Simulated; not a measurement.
# H5In4, r2SCAN: a self-consistent calculation at fixed positions

Program: an electronic-structure code (development build), plane waves with its own PAW datasets. The cell is disordered. It was generated, and needn't be a real material.

## Input

Lengths are in Å, energies in eV and positions fractional. Keys for the starting density, mixing and convergence are left out.

```yaml
crystal:
  lattice:
    - [5.280373, 0.207885, -0.880595]
    - [-1.143991, 5.628932, -0.674347]
    - [-1.524694, 0.053271, 5.128064]
  atoms:
    - { symbol: H, position: [0.576895, 0.572344, 0.283128] }
    - { symbol: H, position: [0.578046, 0.819303, 0.938012] }
    - { symbol: H, position: [0.412574, 0.835121, 0.618013] }
    - { symbol: H, position: [0.297601, 0.913749, 0.867628] }
    - { symbol: In, position: [0.003564, 0.998497, 0.324846] }
    - { symbol: In, position: [0.272975, 0.451922, 0.78764] }
    - { symbol: In, position: [0.933225, 0.489588, 0.137352] }
    - { symbol: In, position: [0.628349, 0.211299, 0.538288] }
    - { symbol: H, position: [0.501175, 0.87303, 0.19387] }
kpoints:
  mp_grid: { grid: [4, 3, 4], shift: [0.5, 0.5, 0.0] }
magnetization:
  spin_polarized: false
scf:
  occupations: { method: fermi_dirac }
  lower_state_search: "off"
hamiltonian:
  pseudopotentials: { kind: paw }
  xc: r2scan
basis:
  ecutwfc: 500
```

## Result

- Free energy: -22520.4129 eV per cell, -2502.2681 eV per atom (its zero depends on the PAW datasets)
- Energy extrapolated to zero smearing: -22520.3713 eV per cell
- Valence electrons: 57
- k-points at the start of the run: 24
- Spin: not polarised

Electrons near each atom are the smooth valence density's integral over a sphere (radii in Å: H 0.66, In 1.40). The spheres may overlap, only waves up to 11 Å⁻¹ are summed, and the values aren't ionic charges.

| Atom | Electrons |
|---|---|
| H 1 | 0.54 |
| H 2 | 0.52 |
| H 3 | 0.52 |
| H 4 | 0.49 |
| In 5 | 11.37 |
| In 6 | 11.35 |
| In 7 | 11.38 |
| In 8 | 11.34 |
| H 9 | 0.50 |

Long-wave Fourier components of the smooth valence density, as its integral over the cell times exp(-iG·r), in electrons:

| h k l | d, Å | Re | Im |
|---|---|---|---|
| 0 1 0 | 5.687 | -6.32 | -11.3 |
| 0 0 1 | 4.775 | -4.67 | -4.60 |
| 1 0 0 | 4.741 | 7.62 | 0.75 |
| 1 0 -1 | 4.533 | -4.47 | 11.7 |
| 1 -1 0 | 4.005 | -4.42 | 1.40 |
| 0 1 -1 | 3.893 | -17.6 | 16.1 |
| 1 -1 -1 | 3.644 | 7.56 | 5.24 |
| 0 1 1 | 3.460 | -8.45 | 0.02 |
| 1 1 -1 | 3.453 | -1.23 | -5.68 |
| 1 1 0 | 3.362 | 3.58 | 8.20 |
| 0 2 0 | 2.844 | 13.8 | 3.51 |
| 1 0 1 | 2.795 | 13.6 | -17.5 |
| 1 -1 1 | 2.701 | -7.82 | 2.85 |
| 1 0 -2 | 2.667 | -15.8 | 8.58 |

This state isn't known to be the ground state.
